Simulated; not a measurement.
# Fe4C4O12, PBE +U: a self-consistent calculation at fixed positions

Program: an electronic-structure code (development build), plane waves with its own PAW datasets. The cell matches entry 9016410 of the Crystallography Open Database, at 1.000 times its volume per atom.

## Input

Lengths are in Å, energies in eV and positions fractional. Keys for the starting density, mixing and convergence are left out.

```yaml
crystal:
  lattice:
    - [4.50039766, 2.59830959, 8.8341206]
    - [-2.25019883, 1.2991548, 4.4170603]
    - [0.0, -2.59830959, 4.4170603]
  atoms:
    - { symbol: Fe, position: [0.0, 0.0, 0.0] }
    - { symbol: Fe, position: [0.5, 0.0, 0.0] }
    - { symbol: Fe, position: [0.25, 0.5, 0.5] }
    - { symbol: Fe, position: [0.75, 0.5, 0.5] }
    - { symbol: C, position: [0.125, 0.25, 0.25] }
    - { symbol: C, position: [0.625, 0.25, 0.25] }
    - { symbol: C, position: [0.375, 0.75, 0.75] }
    - { symbol: C, position: [0.875, 0.75, 0.75] }
    - { symbol: O, position: [0.265, 0.97, 0.25] }
    - { symbol: O, position: [0.765, 0.97, 0.25] }
    - { symbol: O, position: [0.125, 0.53, 0.97] }
    - { symbol: O, position: [0.625, 0.53, 0.97] }
    - { symbol: O, position: [0.485, 0.25, 0.53] }
    - { symbol: O, position: [0.985, 0.25, 0.53] }
    - { symbol: O, position: [0.235, 0.03, 0.75] }
    - { symbol: O, position: [0.735, 0.03, 0.75] }
    - { symbol: O, position: [0.375, 0.47, 0.03] }
    - { symbol: O, position: [0.875, 0.47, 0.03] }
    - { symbol: O, position: [0.015, 0.75, 0.47] }
    - { symbol: O, position: [0.515, 0.75, 0.47] }
kpoints:
  mp_grid: { grid: [3, 5, 5], shift: [0.0, 0.0, 0.0] }
magnetization:
  spin_polarized: true
scf:
  occupations: { method: fermi_dirac }
hamiltonian:
  pseudopotentials: { kind: paw }
  xc: pbe
  hubbard:
    projectors: all-electron-ortho-atomic
    sites: [{ species: Fe, l: d, u: 3.91, j: 0.94 }]
basis:
  ecutwfc: 420
```

## Result

- Free energy: -25722.4648 eV per cell, -1286.1232 eV per atom (its zero depends on the PAW datasets)
- Energy extrapolated to zero smearing: -25722.4648 eV per cell
- Valence electrons: 152
- k-points at the start of the run: 38 (the crystal's symmetry wasn't imposed)
- Spin: collinear
- Total spin moment of the cell: about 0.0 μB

Electrons near each atom are the smooth valence density's integral over a sphere (radii in Å: Fe 1.40, C 1.06, O 0.95). The spheres may overlap, only waves up to 11 Å⁻¹ are summed, and the values aren't ionic charges. The spin moments are the program's own, from other spheres that don't overlap.

| Atom | Electrons | Spin moment, μB |
|---|---|---|
| Fe 1 | 16.40 | 0.01 |
| Fe 2 | 16.40 | 0.01 |
| Fe 3 | 16.40 | -0.01 |
| Fe 4 | 16.40 | -0.01 |
| C 5 | 6.32 | 0.00 |
| C 6 | 6.32 | 0.00 |
| C 7 | 6.32 | 0.00 |
| C 8 | 6.32 | 0.00 |
| O 9 | 6.10 | 0.01 |
| O 10 | 6.10 | 0.01 |
| O 11 | 6.10 | -0.01 |
| O 12 | 6.10 | -0.01 |
| O 13 | 6.10 | 0.00 |
| O 14 | 6.10 | 0.00 |
| O 15 | 6.10 | 0.01 |
| O 16 | 6.10 | 0.01 |
| O 17 | 6.10 | -0.01 |
| O 18 | 6.10 | -0.01 |
| O 19 | 6.10 | 0.00 |
| O 20 | 6.10 | 0.00 |

Long-wave Fourier components of the smooth valence density, as its integral over the cell times exp(-iG·r), in electrons:

| h k l | d, Å | Re | Im |
|---|---|---|---|
| 0 0 1 | 3.739 | 0.03 | 0.00 |
| 2 0 0 | 3.739 | -0.03 | 0.00 |
| 2 1 0 | 3.359 | 27.3 | 0.00 |
| 2 0 1 | 3.359 | 27.2 | 0.00 |
| 0 1 1 | 3.359 | 27.3 | 0.00 |
| 2 1 2 | 2.524 | 57.3 | 0.00 |
| 2 2 1 | 2.524 | 57.4 | 0.00 |
| 4 1 1 | 2.524 | 57.3 | 0.00 |
| 0 1 -1 | 2.250 | 24.6 | 0.00 |
| 2 0 -1 | 2.250 | 24.7 | 0.00 |
| 2 -1 0 | 2.250 | 24.6 | 0.00 |
| 4 2 2 | 2.208 | -9.77 | 0.00 |
| 2 2 0 | 2.005 | -28.5 | 0.00 |
| 2 0 2 | 2.005 | 28.6 | 0.00 |

This state isn't known to be the ground state.
